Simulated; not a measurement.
# F8Ag2Ce2, r2SCAN: a self-consistent calculation at fixed positions

Program: an electronic-structure code (development build), plane waves with its own PAW datasets. The cell is a known structure type with other elements put in, at an estimated volume. It was generated, and needn't be a real material.

## Input

Lengths are in Å, energies in eV and positions fractional. Keys for the starting density, mixing and convergence are left out.

```yaml
crystal:
  lattice:
    - [0.0, 5.683822, 0.0]
    - [5.683822, 0.0, 0.0]
    - [2.841911, 2.841911, -5.417072]
  atoms:
    - { symbol: F, position: [0.798, 0.298, 0.746] }
    - { symbol: F, position: [0.298, 0.456, 0.746] }
    - { symbol: F, position: [0.456, 0.956, 0.746] }
    - { symbol: F, position: [0.956, 0.798, 0.746] }
    - { symbol: F, position: [0.702, 0.544, 0.254] }
    - { symbol: F, position: [0.202, 0.702, 0.254] }
    - { symbol: F, position: [0.044, 0.202, 0.254] }
    - { symbol: F, position: [0.544, 0.044, 0.254] }
    - { symbol: Ag, position: [0.5, 0.0, 0.0] }
    - { symbol: Ag, position: [0.0, 0.5, 0.0] }
    - { symbol: Ce, position: [0.25, 0.25, 0.5] }
    - { symbol: Ce, position: [0.75, 0.75, 0.5] }
kpoints:
  mp_grid: { grid: [4, 4, 4], shift: [0.0, 0.0, 0.5] }
magnetization:
  spin_polarized: false
scf:
  occupations: { method: fermi_dirac }
  lower_state_search: standard
hamiltonian:
  pseudopotentials: { kind: paw }
  xc: r2scan
basis:
  ecutwfc: 500
```

## Result

- Free energy: -34874.3253 eV per cell, -2906.1938 eV per atom (its zero depends on the PAW datasets)
- Energy extrapolated to zero smearing: -34874.0400 eV per cell
- Valence electrons: 118
- k-points at the start of the run: 32 (the crystal's symmetry wasn't imposed)
- Spin: not polarised

Electrons near each atom are the smooth valence density's integral over a sphere (radii in Å: F 0.96, Ag 1.40, Ce 1.40). The spheres may overlap, only waves up to 11 Å⁻¹ are summed, and the values aren't ionic charges.

| Atom | Electrons |
|---|---|
| F 1 | 6.80 |
| F 2 | 6.80 |
| F 3 | 6.80 |
| F 4 | 6.80 |
| F 5 | 6.80 |
| F 6 | 6.80 |
| F 7 | 6.80 |
| F 8 | 6.80 |
| Ag 9 | 18.82 |
| Ag 10 | 18.82 |
| Ce 11 | 9.19 |
| Ce 12 | 9.19 |

Long-wave Fourier components of the smooth valence density, as its integral over the cell times exp(-iG·r), in electrons:

| h k l | d, Å | Re | Im |
|---|---|---|---|
| 0 0 1 | 5.417 | 14.8 | 0.00 |
| 1 1 1 | 4.019 | -27.9 | 0.00 |
| 1 -1 0 | 4.019 | -27.9 | 0.00 |
| 1 1 0 | 3.228 | -36.8 | 0.00 |
| 1 1 2 | 3.228 | -36.8 | 0.00 |
| 1 -1 1 | 3.228 | -36.8 | 0.00 |
| 1 -1 -1 | 3.228 | -36.8 | 0.00 |
| 0 2 1 | 2.842 | 9.23 | 0.00 |
| 2 0 1 | 2.842 | 9.22 | 0.00 |
| 0 0 2 | 2.708 | -10.1 | 0.00 |
| 0 2 0 | 2.517 | 15.9 | 0.00 |
| 0 2 2 | 2.517 | 15.9 | 0.00 |
| 2 0 0 | 2.517 | 15.9 | 0.00 |
| 2 0 2 | 2.517 | 15.9 | 0.00 |

This state isn't known to be the ground state.
